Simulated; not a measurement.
# RhTa, PBE +U: a self-consistent calculation at fixed positions

Program: an electronic-structure code (development build), plane waves with its own PAW datasets. The cell is a known structure type with other elements put in, then strained and with its atoms displaced. It was generated, and needn't be a real material.

## Input

Lengths are in Å, energies in eV and positions fractional. Keys for the starting density, mixing and convergence are left out.

```yaml
crystal:
  lattice:
    - [3.172648, 0.02313, 0.001543]
    - [0.02313, 3.141302, -0.020812]
    - [0.001543, -0.020812, 3.175634]
  atoms:
    - { symbol: Rh, position: [0.466735, 0.455282, 0.554448] }
    - { symbol: Ta, position: [0.991285, 0.036671, 0.043862] }
kpoints:
  mp_grid: { grid: [6, 6, 6], shift: [0.0, 0.5, 0.5] }
magnetization:
  spin_polarized: false
scf:
  occupations: { method: fermi_dirac }
  lower_state_search: "off"
hamiltonian:
  pseudopotentials: { kind: paw }
  xc: pbe
  hubbard:
    projectors: all-electron-ortho-atomic
    sites: [{ species: Rh, l: d, u_eff: 3.83 }]
basis:
  ecutwfc: 420
```

## Result

- Free energy: -16332.8927 eV per cell, -8166.4463 eV per atom (its zero depends on the PAW datasets)
- Energy extrapolated to zero smearing: -16332.8501 eV per cell
- Valence electrons: 30
- k-points at the start of the run: 108
- Spin: not polarised

Electrons near each atom are the smooth valence density's integral over a sphere (radii in Å: Rh 1.40, Ta 1.40). The spheres may overlap, only waves up to 11 Å⁻¹ are summed, and the values aren't ionic charges.

| Atom | Electrons |
|---|---|
| Rh 1 | 16.71 |
| Ta 2 | 11.27 |

Eigenvalues of the Hubbard occupation matrices (for one spin):

- Rh 1 4d: 0.82 0.85 0.85 0.85 0.85

Long-wave Fourier components of the smooth valence density, as its integral over the cell times exp(-iG·r), in electrons:

| h k l | d, Å | Re | Im |
|---|---|---|---|
| 0 0 1 | 3.175 | -3.94 | 1.90 |
| 1 0 0 | 3.172 | -4.10 | -1.98 |
| 0 1 0 | 3.141 | -4.08 | -4.74 |
| 1 1 0 | 2.248 | 11.1 | 2.98 |
| 0 1 -1 | 2.248 | 10.7 | 4.80 |
| 1 0 1 | 2.245 | 12.0 | -1.98 |
| 1 0 -1 | 2.243 | 10.7 | 5.51 |
| 0 1 1 | 2.219 | 11.4 | -2.49 |
| 1 -1 0 | 2.216 | 11.7 | 0.61 |
| 1 1 -1 | 1.843 | -1.02 | -3.97 |
| 1 1 1 | 1.828 | -3.07 | -2.06 |
| 1 -1 1 | 1.826 | -2.37 | 2.30 |
| 1 -1 -1 | 1.809 | -3.03 | -0.03 |
| 0 0 2 | 1.588 | 4.97 | -3.73 |

This state isn't known to be the ground state.
